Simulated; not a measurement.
# Y2Pd4Al4, LDA: a self-consistent calculation at fixed positions

Program: an electronic-structure code (development build), plane waves with its own PAW datasets. The cell is a known structure type with other elements put in, then strained and with its atoms displaced. It was generated, and needn't be a real material.

## Input

Lengths are in Å, energies in eV and positions fractional. Keys for the starting density, mixing and convergence are left out.

```yaml
crystal:
  lattice:
    - [4.314229, 0.051574, -0.03001]
    - [0.051574, 4.314128, 0.050567]
    - [-0.067365, 0.113509, 9.811403]
  atoms:
    - { symbol: "Y", position: [0.215655, 0.199247, 0.759833] }
    - { symbol: "Y", position: [0.788621, 0.751143, 0.255401] }
    - { symbol: Pd, position: [0.234928, 0.236371, 0.123071] }
    - { symbol: Pd, position: [0.756037, 0.701988, 0.847263] }
    - { symbol: Pd, position: [0.72087, 0.290427, 0.491313] }
    - { symbol: Pd, position: [0.26028, 0.745773, 0.500839] }
    - { symbol: Al, position: [0.224237, 0.229343, 0.360901] }
    - { symbol: Al, position: [0.697248, 0.695332, 0.621935] }
    - { symbol: Al, position: [0.703066, 0.199791, 0.02845] }
    - { symbol: Al, position: [0.26702, 0.747643, 0.029549] }
kpoints:
  mp_grid: { grid: [4, 4, 2], shift: [0.0, 0.0, 0.5] }
magnetization:
  spin_polarized: false
scf:
  occupations: { method: gaussian, width: 0.0249 }
  lower_state_search: "off"
hamiltonian:
  pseudopotentials: { kind: paw }
  xc: lda
basis:
  ecutwfc: 420
```

## Result

- Free energy: -36927.7711 eV per cell, -3692.7771 eV per atom (its zero depends on the PAW datasets)
- Energy extrapolated to zero smearing: -36927.7701 eV per cell
- Valence electrons: 106
- k-points at the start of the run: 16
- Spin: not polarised

Electrons near each atom are the smooth valence density's integral over a sphere (radii in Å: Y 1.40, Pd 1.40, Al 1.40). The spheres may overlap, only waves up to 11 Å⁻¹ are summed, and the values aren't ionic charges.

| Atom | Electrons |
|---|---|
| Y 1 | 8.74 |
| Y 2 | 8.89 |
| Pd 3 | 17.84 |
| Pd 4 | 17.45 |
| Pd 5 | 17.53 |
| Pd 6 | 17.52 |
| Al 7 | 2.50 |
| Al 8 | 3.00 |
| Al 9 | 2.46 |
| Al 10 | 2.43 |

Long-wave Fourier components of the smooth valence density, as its integral over the cell times exp(-iG·r), in electrons:

| h k l | d, Å | Re | Im |
|---|---|---|---|
| 0 0 1 | 9.809 | -10.4 | 0.07 |
| 0 0 2 | 4.904 | 12.4 | 0.89 |
| 1 0 0 | 4.313 | 0.88 | -0.28 |
| 0 1 0 | 4.312 | -4.64 | 0.30 |
| 0 1 1 | 3.982 | -6.73 | -5.86 |
| 1 0 -1 | 3.969 | 13.1 | -1.58 |
| 1 0 1 | 3.928 | -4.27 | -3.36 |
| 0 1 -1 | 3.914 | 12.8 | -0.99 |
| 0 1 2 | 3.277 | -24.2 | -8.51 |
| 0 0 3 | 3.270 | -43.4 | -8.26 |
| 1 0 -2 | 3.262 | 17.7 | -4.51 |
| 1 0 2 | 3.216 | -29.6 | -4.93 |
| 0 1 -2 | 3.201 | 16.4 | 0.29 |
| 1 1 0 | 3.087 | -9.17 | -8.29 |

This state isn't known to be the ground state.
